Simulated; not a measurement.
# O8Li2Fe2P2, PBE: a self-consistent calculation at fixed positions

Program: an electronic-structure code (development build), plane waves with its own PAW datasets. The cell is a slab in vacuum. It was generated, and needn't be a real material.

## Input

Lengths are in Å, energies in eV and positions fractional. Keys for the starting density, mixing and convergence are left out.

```yaml
crystal:
  lattice:
    - [5.488099, 0.0, 0.0]
    - [2.886441, -6.994112, 0.0]
    - [0.0, 0.0, 19.5667215]
  atoms:
    - { symbol: O, position: [0.571186, 0.568565, 0.5009332] }
    - { symbol: O, position: [0.920261, 0.991412, 0.56558895] }
    - { symbol: O, position: [0.362332, 0.983573, 0.5504773] }
    - { symbol: O, position: [0.110781, 0.591133, 0.49871275] }
    - { symbol: Li, position: [0.329813, 0.724437, 0.43441105] }
    - { symbol: Li, position: [0.545141, 0.161583, 0.45711912] }
    - { symbol: Fe, position: [0.716198, 0.80166, 0.53188491], spin: 4.0 }
    - { symbol: Fe, position: [0.906909, 0.467667, 0.45233324], spin: 4.0 }
    - { symbol: P, position: [0.330239, 0.5361, 0.5347606] }
    - { symbol: P, position: [0.077792, 0.070544, 0.51888263] }
    - { symbol: O, position: [0.673494, 0.929913, 0.43594528] }
    - { symbol: O, position: [0.004767, 0.260526, 0.52885702] }
    - { symbol: O, position: [0.155203, 0.957532, 0.45029062] }
    - { symbol: O, position: [0.443982, 0.334317, 0.54005379] }
kpoints:
  mp_grid: { grid: [4, 3, 1], shift: [0.5, 0.5, 0.0] }
magnetization:
  spin_polarized: true
scf:
  occupations: { method: fermi_dirac }
hamiltonian:
  pseudopotentials: { kind: paw }
  xc: pbe
efield:
  axis: 3
  dipole_correction: true
  amplitude: 0.053
basis:
  ecutwfc: 420
```

## Result

- Free energy: -15413.2170 eV per cell, -1100.9441 eV per atom (its zero depends on the PAW datasets)
- Energy extrapolated to zero smearing: -15413.1131 eV per cell
- Valence electrons: 96
- k-points at the start of the run: 6
- Spin: collinear
- Total spin moment of the cell: about 8.4 μB

Electrons near each atom are the smooth valence density's integral over a sphere (radii in Å: O 0.95, Li 1.40, Fe 1.40, P 1.39). The spheres may overlap, only waves up to 11 Å⁻¹ are summed, and the values aren't ionic charges. The spin moments are the program's own, from other spheres that don't overlap.

| Atom | Electrons | Spin moment, μB |
|---|---|---|
| O 1 | 5.90 | 0.05 |
| O 2 | 5.82 | 0.12 |
| O 3 | 5.83 | 0.24 |
| O 4 | 6.20 | 0.01 |
| Li 5 | 3.89 | 0.00 |
| Li 6 | 3.62 | 0.00 |
| Fe 7 | 15.20 | 3.40 |
| Fe 8 | 15.44 | 2.97 |
| P 9 | 10.17 | -0.04 |
| P 10 | 10.70 | 0.00 |
| O 11 | 5.46 | 0.58 |
| O 12 | 6.08 | 0.07 |
| O 13 | 5.85 | 0.10 |
| O 14 | 5.99 | -0.04 |

Long-wave Fourier components of the smooth valence density, as its integral over the cell times exp(-iG·r), in electrons:

| h k l | d, Å | Re | Im |
|---|---|---|---|
| 0 0 1 | 19.567 | -91.6 | 0.90 |
| 0 0 2 | 9.783 | 79.2 | -1.94 |
| 0 1 0 | 6.994 | 0.43 | 10.1 |
| 0 1 1 | 6.586 | 0.83 | -5.73 |
| 0 1 -1 | 6.586 | 0.03 | -13.6 |
| 0 0 3 | 6.522 | -61.3 | 3.21 |
| 0 1 2 | 5.690 | -3.34 | 1.14 |
| 0 1 -2 | 5.690 | -2.22 | 15.9 |
| 1 1 0 | 5.144 | -14.0 | -7.87 |
| 1 0 0 | 5.073 | 7.86 | 10.9 |
| 1 1 1 | 4.975 | 10.6 | 9.45 |
| 1 1 -1 | 4.975 | 16.6 | 5.86 |
| 1 0 1 | 4.911 | -6.35 | -12.9 |
| 1 0 -1 | 4.911 | -8.47 | -7.89 |

This state isn't known to be the ground state.
